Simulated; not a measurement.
# In, a composed functional: a self-consistent calculation at fixed positions

Program: an electronic-structure code (development build), plane waves with its own PAW datasets. The system is an isolated atom, molecule or cluster in a periodic box.

## Input

Lengths are in Å, energies in eV and positions fractional. Keys for the starting density, mixing and convergence are left out.

```yaml
crystal:
  lattice:
    - [11.448106, 0.0, 0.0]
    - [0.0, 8.540018, 0.0]
    - [0.0, 0.0, 9.71289]
  atoms:
    - { symbol: In, position: [0.541441, 0.218552, 0.096939] }
kpoints:
  mp_grid: { grid: [1, 1, 1], shift: [0.0, 0.0, 0.0] }
magnetization:
  spin_polarized: false
scf:
  occupations: { method: fermi_dirac }
  lower_state_search: "off"
hamiltonian:
  pseudopotentials: { kind: paw }
  xc: { exchange: { rpw86: 0.53, pbe: 0.47 }, correlation: pbe }
basis:
  ecutwfc: 420
```

## Result

- Free energy: -5621.2530 eV per cell, -5621.2530 eV per atom (its zero depends on the PAW datasets)
- Energy extrapolated to zero smearing: -5621.1185 eV per cell
- Valence electrons: 13
- k-points at the start of the run: 1
- Spin: not polarised

Electrons near each atom are the smooth valence density's integral over a sphere (radii in Å: In 1.40). The spheres may overlap, only waves up to 11 Å⁻¹ are summed, and the values aren't ionic charges.

| Atom | Electrons |
|---|---|
| In 1 | 11.24 |

Long-wave Fourier components of the smooth valence density, as its integral over the cell times exp(-iG·r), in electrons:

| h k l | d, Å | Re | Im |
|---|---|---|---|
| 1 0 0 | 11.448 | -11.9 | 3.18 |
| 0 0 1 | 9.713 | 9.95 | -6.94 |
| 0 1 0 | 8.540 | 2.34 | -11.7 |
| 1 0 1 | 7.406 | -7.47 | 8.84 |
| 1 0 -1 | 7.406 | -10.9 | -3.95 |
| 1 1 0 | 6.845 | 0.71 | 11.4 |
| 1 -1 0 | 6.845 | -5.04 | -10.2 |
| 0 1 1 | 6.413 | -4.48 | -10.3 |
| 0 1 -1 | 6.413 | 8.09 | -7.75 |
| 2 0 0 | 5.724 | 9.35 | -5.36 |
| 1 1 1 | 5.595 | 6.69 | 8.41 |
| 1 1 -1 | 5.595 | -5.58 | 9.18 |
| 1 -1 1 | 5.595 | -9.40 | -5.18 |
| 1 -1 -1 | 5.595 | 1.62 | -10.6 |

This state isn't known to be the ground state.
